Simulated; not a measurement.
# Ag4Ga4O8, a composed functional: a self-consistent calculation at fixed positions

Program: an electronic-structure code (development build), plane waves with its own PAW datasets. The cell matches entry 1562113 of the Crystallography Open Database, at 1.042 times its volume per atom.

## Input

Lengths are in Å, energies in eV and positions fractional. Keys for the starting density, mixing and convergence are left out.

```yaml
crystal:
  lattice:
    - [5.639193, 0.0, 0.0]
    - [0.0, 7.247013, 0.0]
    - [0.0, 0.0, 5.544898]
  atoms:
    - { symbol: Ag, position: [0.4498, 0.1246, 0.4947] }
    - { symbol: Ag, position: [0.5502, 0.8754, 0.9947] }
    - { symbol: Ag, position: [0.0502, 0.6246, 0.9947] }
    - { symbol: Ag, position: [0.9498, 0.3754, 0.4947] }
    - { symbol: Ga, position: [0.0615, 0.1242, 0.996] }
    - { symbol: Ga, position: [0.9385, 0.8758, 0.496] }
    - { symbol: Ga, position: [0.4385, 0.6242, 0.496] }
    - { symbol: Ga, position: [0.5615, 0.3758, 0.996] }
    - { symbol: O, position: [0.3782, 0.1733, 0.9261] }
    - { symbol: O, position: [0.6218, 0.8267, 0.4261] }
    - { symbol: O, position: [0.1218, 0.6733, 0.4261] }
    - { symbol: O, position: [0.8782, 0.3267, 0.9261] }
    - { symbol: O, position: [0.0423, 0.0833, 0.3317] }
    - { symbol: O, position: [0.9577, 0.9167, 0.8317] }
    - { symbol: O, position: [0.4577, 0.5833, 0.8317] }
    - { symbol: O, position: [0.5423, 0.4167, 0.3317] }
kpoints:
  mp_grid: { grid: [3, 3, 3], shift: [0.0, 0.5, 0.0] }
magnetization:
  spin_polarized: false
scf:
  occupations: { method: gaussian, width: 0.0401 }
  lower_state_search: "off"
hamiltonian:
  pseudopotentials: { kind: paw }
  xc: { exchange: { rpw86: 0.12, pbe: 0.88 }, correlation: pbe }
basis:
  ecutwfc: 420
```

## Result

- Free energy: -50074.4653 eV per cell, -3129.6541 eV per atom (its zero depends on the PAW datasets)
- Energy extrapolated to zero smearing: -50074.4653 eV per cell
- Valence electrons: 176
- k-points at the start of the run: 8
- Spin: not polarised

Electrons near each atom are the smooth valence density's integral over a sphere (radii in Å: Ag 1.40, Ga 1.40, O 0.95). The spheres may overlap, only waves up to 11 Å⁻¹ are summed, and the values aren't ionic charges.

| Atom | Electrons |
|---|---|
| Ag 1 | 17.90 |
| Ag 2 | 17.90 |
| Ag 3 | 17.90 |
| Ag 4 | 17.90 |
| Ga 5 | 13.19 |
| Ga 6 | 13.19 |
| Ga 7 | 13.19 |
| Ga 8 | 13.19 |
| O 9 | 5.70 |
| O 10 | 5.70 |
| O 11 | 5.70 |
| O 12 | 5.70 |
| O 13 | 5.69 |
| O 14 | 5.69 |
| O 15 | 5.69 |
| O 16 | 5.69 |

Long-wave Fourier components of the smooth valence density, as its integral over the cell times exp(-iG·r), in electrons:

| h k l | d, Å | Re | Im |
|---|---|---|---|
| 1 1 0 | 4.450 | -3.40 | 0.00 |
| 1 -1 0 | 4.450 | -3.40 | 0.00 |
| 0 1 1 | 4.404 | -1.55 | 2.43 |
| 0 1 -1 | 4.404 | 1.55 | 2.43 |
| 0 2 0 | 3.623 | -0.70 | 0.00 |
| 1 1 1 | 3.471 | -1.26 | -1.51 |
| 1 1 -1 | 3.471 | 1.26 | -1.51 |
| 1 -1 1 | 3.471 | -1.26 | -1.51 |
| 1 -1 -1 | 3.471 | 1.26 | -1.51 |
| 1 2 0 | 3.048 | -44.0 | 0.00 |
| 1 -2 0 | 3.048 | 44.0 | 0.00 |
| 2 0 0 | 2.820 | 79.5 | 0.00 |
| 0 0 2 | 2.772 | 83.4 | 33.2 |
| 1 2 1 | 2.671 | -14.2 | -59.8 |

This state isn't known to be the ground state.
